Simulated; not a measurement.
# As2Na6, a composed functional: a self-consistent calculation at fixed positions

Program: an electronic-structure code (development build), plane waves with its own PAW datasets. The cell is strained, with displaced atoms. It was generated, and needn't be a real material.

## Input

Lengths are in Å, energies in eV and positions fractional. Keys for the starting density, mixing and convergence are left out.

```yaml
crystal:
  lattice:
    - [4.84161, 0.095215, -0.09846]
    - [-2.338346, 4.232187, 0.068276]
    - [-0.172011, 0.038421, 8.304897]
  atoms:
    - { symbol: As, position: [0.364019, 0.63959, 0.241244] }
    - { symbol: As, position: [0.643844, 0.312212, 0.759009] }
    - { symbol: Na, position: [0.004591, 0.016304, 0.254834] }
    - { symbol: Na, position: [0.000931, 0.995242, 0.761356] }
    - { symbol: Na, position: [0.332575, 0.656798, 0.58476] }
    - { symbol: Na, position: [0.627203, 0.317972, 0.090378] }
    - { symbol: Na, position: [0.347118, 0.648997, 0.906628] }
    - { symbol: Na, position: [0.589326, 0.266193, 0.411616] }
kpoints:
  mp_grid: { grid: [4, 4, 2], shift: [0.0, 0.5, 0.0] }
magnetization:
  spin_polarized: false
scf:
  occupations: { method: fermi_dirac }
  lower_state_search: "off"
hamiltonian:
  pseudopotentials: { kind: paw }
  xc: { exchange: r2scan, correlation: pbe }
basis:
  ecutwfc: 500
```

## Result

- Free energy: -18663.8198 eV per cell, -2332.9775 eV per atom (its zero depends on the PAW datasets)
- Energy extrapolated to zero smearing: -18663.8198 eV per cell
- Valence electrons: 84
- k-points at the start of the run: 16
- Spin: not polarised

Electrons near each atom are the smooth valence density's integral over a sphere (radii in Å: As 1.40, Na 1.40). The spheres may overlap, only waves up to 11 Å⁻¹ are summed, and the values aren't ionic charges.

| Atom | Electrons |
|---|---|
| As 1 | 14.18 |
| As 2 | 14.15 |
| Na 3 | 8.40 |
| Na 4 | 8.39 |
| Na 5 | 8.32 |
| Na 6 | 8.39 |
| Na 7 | 8.37 |
| Na 8 | 8.36 |

Long-wave Fourier components of the smooth valence density, as the integral over the cell of the density times exp(-iG·r), in electrons:

| h k l | d, Å | Re | Im |
|---|---|---|---|
| 0 0 1 | 8.299 | 1.66 | -0.05 |
| 1 0 0 | 4.282 | -20.5 | -3.15 |
| 0 1 0 | 4.277 | -10.3 | -4.46 |
| 0 0 2 | 4.150 | -26.3 | 1.81 |
| 1 -1 0 | 4.141 | -4.90 | 1.81 |
| 1 0 -1 | 3.855 | 7.06 | -0.65 |
| 0 1 1 | 3.818 | 2.93 | 0.80 |
| 0 1 -1 | 3.786 | -7.64 | -0.53 |
| 1 -1 -1 | 3.766 | -7.14 | 3.68 |
| 1 0 1 | 3.758 | -6.78 | 3.85 |
| 1 -1 1 | 3.647 | 9.34 | -3.63 |
| 1 0 -2 | 3.028 | -7.44 | -1.29 |
| 0 1 2 | 2.994 | -5.58 | 4.39 |
| 1 -1 -2 | 2.992 | -12.6 | -2.51 |

This state isn't known to be the ground state.
